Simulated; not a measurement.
# ErTl2Ag2S4, a composed functional: a self-consistent calculation at fixed positions

Program: an electronic-structure code (development build), plane waves with its own PAW datasets. The cell is a known structure type with other elements put in, at an estimated volume. It was generated, and needn't be a real material.

## Input

Lengths are in Å, energies in eV and positions fractional. Keys for the starting density, mixing and convergence are left out.

```yaml
crystal:
  lattice:
    - [0.0, 4.06534316, 0.0]
    - [6.96373049, -2.03267207, 0.0]
    - [-1.44591123, 2.03267207, -7.24316526]
  atoms:
    - { symbol: Er, position: [0.0, 0.0, 0.0] }
    - { symbol: Tl, position: [0.37149, 0.45226, 0.70928] }
    - { symbol: Tl, position: [0.62851, 0.54774, 0.29072] }
    - { symbol: Ag, position: [0.31027, 0.98949, 0.36895] }
    - { symbol: Ag, position: [0.68973, 0.01051, 0.63105] }
    - { symbol: S, position: [0.07178, 0.78886, 0.6453] }
    - { symbol: S, position: [0.92822, 0.21114, 0.3547] }
    - { symbol: S, position: [0.65566, 0.24922, 0.9379] }
    - { symbol: S, position: [0.34434, 0.75078, 0.0621] }
kpoints:
  mp_grid: { grid: [5, 3, 3], shift: [0.5, 0.0, 0.5] }
magnetization:
  spin_polarized: false
scf:
  occupations: { method: fermi_dirac, width: 0.0206 }
  lower_state_search: "off"
hamiltonian:
  pseudopotentials: { kind: paw }
  xc: { exchange: { rpbe: 0.5, slater: 0.5 }, correlation: pbesol }
basis:
  ecutwfc: 420
```

## Result

- Free energy: -53049.7734 eV per cell, -5894.4193 eV per atom (its zero depends on the PAW datasets)
- Energy extrapolated to zero smearing: -53049.7461 eV per cell
- Valence electrons: 110
- k-points at the start of the run: 23
- Spin: not polarised

Electrons near each atom are the smooth valence density's integral over a sphere (radii in Å: Er 1.40, Tl 1.40, Ag 1.40, S 1.32). The spheres may overlap, only waves up to 11 Å⁻¹ are summed, and the values aren't ionic charges.

| Atom | Electrons |
|---|---|
| Er 1 | 19.99 |
| Tl 2 | 11.16 |
| Tl 3 | 11.16 |
| Ag 4 | 18.11 |
| Ag 5 | 18.11 |
| S 6 | 5.23 |
| S 7 | 5.23 |
| S 8 | 5.25 |
| S 9 | 5.25 |

Long-wave Fourier components of the smooth valence density, as its integral over the cell times exp(-iG·r), in electrons:

| h k l | d, Å | Re | Im |
|---|---|---|---|
| 0 0 1 | 7.243 | -6.24 | 0.00 |
| 0 1 0 | 6.829 | 35.6 | 0.00 |
| 0 1 -1 | 5.540 | -3.80 | 0.00 |
| 0 1 1 | 4.545 | 3.71 | 0.00 |
| 1 0 0 | 3.817 | -3.59 | 0.00 |
| 1 -1 1 | 3.817 | -3.59 | 0.00 |
| 1 -1 0 | 3.711 | 11.3 | 0.00 |
| 1 0 1 | 3.711 | 11.3 | 0.00 |
| 0 0 2 | 3.622 | 2.91 | 0.00 |
| 0 1 -2 | 3.495 | 20.0 | 0.00 |
| 0 2 0 | 3.414 | 43.7 | 0.00 |
| 0 2 -1 | 3.352 | -0.31 | 0.00 |
| 1 0 -1 | 3.119 | 25.4 | 0.00 |
| 1 -1 2 | 3.119 | 25.4 | 0.00 |

This state isn't known to be the ground state.
